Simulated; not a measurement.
# GeSrP2O8, PBE: a self-consistent calculation at fixed positions

Program: an electronic-structure code (development build), plane waves with its own PAW datasets. The cell is strained, with displaced atoms. It was generated, and needn't be a real material.

## Input

Lengths are in Å, energies in eV and positions fractional. Keys for the starting density, mixing and convergence are left out.

```yaml
crystal:
  lattice:
    - [4.032911, 2.590644, -0.018192]
    - [4.032613, -2.590182, -0.014535]
    - [0.564874, 0.005322, -7.507187]
  atoms:
    - { symbol: Ge, position: [0.997293, 0.956867, 0.985216] }
    - { symbol: Sr, position: [0.996756, 0.029123, 0.505762] }
    - { symbol: P, position: [0.369398, 0.378755, 0.780015] }
    - { symbol: P, position: [0.648431, 0.640535, 0.22374] }
    - { symbol: O, position: [0.264408, 0.222111, 0.939634] }
    - { symbol: O, position: [0.805221, 0.775799, 0.060716] }
    - { symbol: O, position: [0.312241, 0.285166, 0.593692] }
    - { symbol: O, position: [0.697215, 0.662548, 0.392344] }
    - { symbol: O, position: [0.741245, 0.220656, 0.810341] }
    - { symbol: O, position: [0.795932, 0.256747, 0.182878] }
    - { symbol: O, position: [0.286129, 0.769194, 0.171096] }
    - { symbol: O, position: [0.251811, 0.727281, 0.822502] }
kpoints:
  mp_grid: { grid: [4, 4, 3], shift: [0.0, 0.0, 0.5] }
magnetization:
  spin_polarized: false
scf:
  occupations: { method: fermi_dirac }
  lower_state_search: "off"
hamiltonian:
  pseudopotentials: { kind: paw }
  xc: pbe
basis:
  ecutwfc: 420
```

## Result

- Free energy: -13893.8172 eV per cell, -1157.8181 eV per atom (its zero depends on the PAW datasets)
- Energy extrapolated to zero smearing: -13893.8172 eV per cell
- Valence electrons: 82
- k-points at the start of the run: 26
- Spin: not polarised

Electrons near each atom are the smooth valence density's integral over a sphere (radii in Å: Ge 1.40, Sr 1.40, P 1.39, O 0.95). The spheres may overlap, only waves up to 11 Å⁻¹ are summed, and the values aren't ionic charges.

| Atom | Electrons |
|---|---|
| Ge 1 | 15.17 |
| Sr 2 | 7.97 |
| P 3 | 8.89 |
| P 4 | 9.30 |
| O 5 | 5.88 |
| O 6 | 6.10 |
| O 7 | 5.81 |
| O 8 | 6.12 |
| O 9 | 5.87 |
| O 10 | 5.76 |
| O 11 | 5.83 |
| O 12 | 5.98 |

Long-wave Fourier components of the smooth valence density, as its integral over the cell times exp(-iG·r), in electrons:

| h k l | d, Å | Re | Im |
|---|---|---|---|
| 0 0 1 | 7.505 | 17.0 | 1.17 |
| 1 0 0 | 4.355 | 11.6 | 0.21 |
| 0 1 0 | 4.355 | 11.9 | 1.15 |
| 1 1 0 | 4.020 | 18.3 | 1.65 |
| 1 0 1 | 3.841 | 20.8 | -1.28 |
| 0 1 1 | 3.837 | 20.9 | 7.25 |
| 0 0 2 | 3.752 | 9.27 | 1.33 |
| 0 1 -1 | 3.700 | -3.40 | 3.22 |
| 1 0 -1 | 3.697 | -4.30 | -0.34 |
| 1 1 1 | 3.667 | -2.49 | 7.16 |
| 1 1 -1 | 3.433 | 20.7 | 4.07 |
| 1 0 2 | 2.907 | 13.6 | -1.85 |
| 0 1 2 | 2.903 | 13.0 | 1.35 |
| 1 1 2 | 2.858 | -2.91 | 5.51 |

This state isn't known to be the ground state.
